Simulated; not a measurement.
# AgB2Fe, a composed functional: a self-consistent calculation at fixed positions

Program: an electronic-structure code (development build), plane waves with its own PAW datasets. The cell is a known structure type with other elements put in, then strained and with its atoms displaced. It was generated, and needn't be a real material.

## Input

Lengths are in Å, energies in eV and positions fractional. Keys for the starting density, mixing and convergence are left out.

```yaml
crystal:
  lattice:
    - [2.835304, -0.060907, 0.009694]
    - [-1.470399, 2.508533, 0.000276]
    - [-1.415468, 0.868538, 5.924437]
  atoms:
    - { symbol: Ag, position: [0.995891, 0.957521, 0.00236], spin: 0.0 }
    - { symbol: B, position: [0.1063, 0.911803, 0.325755], spin: 0.0 }
    - { symbol: B, position: [0.888868, 0.124576, 0.668855], spin: 0.0 }
    - { symbol: Fe, position: [0.522218, 0.520132, 0.49489], spin: 4.0 }
kpoints:
  mp_grid: { grid: [7, 7, 3], shift: [0, 0, 0] }
magnetization:
  spin_polarized: true
scf:
  occupations: { method: gaussian, width: 0.029 }
hamiltonian:
  pseudopotentials: { kind: paw }
  xc:
    exchange: pbe
    correlation: pbe
    exx: { coeff: 0.372, omega: 0.19 }
basis:
  ecutwfc: 420
```

## Result

- Free energy: -12379.9042 eV per cell, -3094.9760 eV per atom (its zero depends on the PAW datasets)
- Energy extrapolated to zero smearing: -12379.9041 eV per cell
- Valence electrons: 41
- k-points at the start of the run: 74
- Spin: collinear
- Total spin moment of the cell: about 2.1 μB

Electrons near each atom are the smooth valence density's integral over a sphere (radii in Å: Ag 1.40, B 1.15, Fe 1.40). The spheres may overlap, only waves up to 11 Å⁻¹ are summed, and the values aren't ionic charges. The spin moments are the program's own, from other spheres that don't overlap.

| Atom | Electrons | Spin moment, μB |
|---|---|---|
| Ag 1 | 18.56 | -0.01 |
| B 2 | 3.33 | -0.09 |
| B 3 | 3.18 | -0.07 |
| Fe 4 | 17.07 | 2.14 |

Long-wave Fourier components of the smooth valence density, as its integral over the cell times exp(-iG·r), in electrons:

| h k l | d, Å | Re | Im |
|---|---|---|---|
| 0 0 1 | 5.927 | 0.07 | -0.76 |
| 0 0 2 | 2.964 | 22.3 | 0.32 |
| 1 -1 -1 | 2.480 | 1.76 | -1.75 |
| 0 1 0 | 2.451 | 1.71 | 3.91 |
| 1 -1 0 | 2.414 | 20.4 | -2.61 |
| 1 0 0 | 2.396 | 1.93 | 1.69 |
| 0 1 1 | 2.388 | 20.1 | 1.62 |
| 1 0 -1 | 2.326 | 19.7 | -1.24 |
| 1 -1 -2 | 2.179 | 16.9 | -2.77 |
| 0 1 -1 | 2.159 | 16.6 | 1.29 |
| 1 0 1 | 2.129 | 16.8 | -0.93 |
| 1 -1 1 | 2.052 | -1.20 | -2.48 |
| 0 1 2 | 2.036 | -1.11 | 2.58 |
| 1 0 -2 | 1.991 | -0.65 | 2.14 |

This state isn't known to be the ground state.
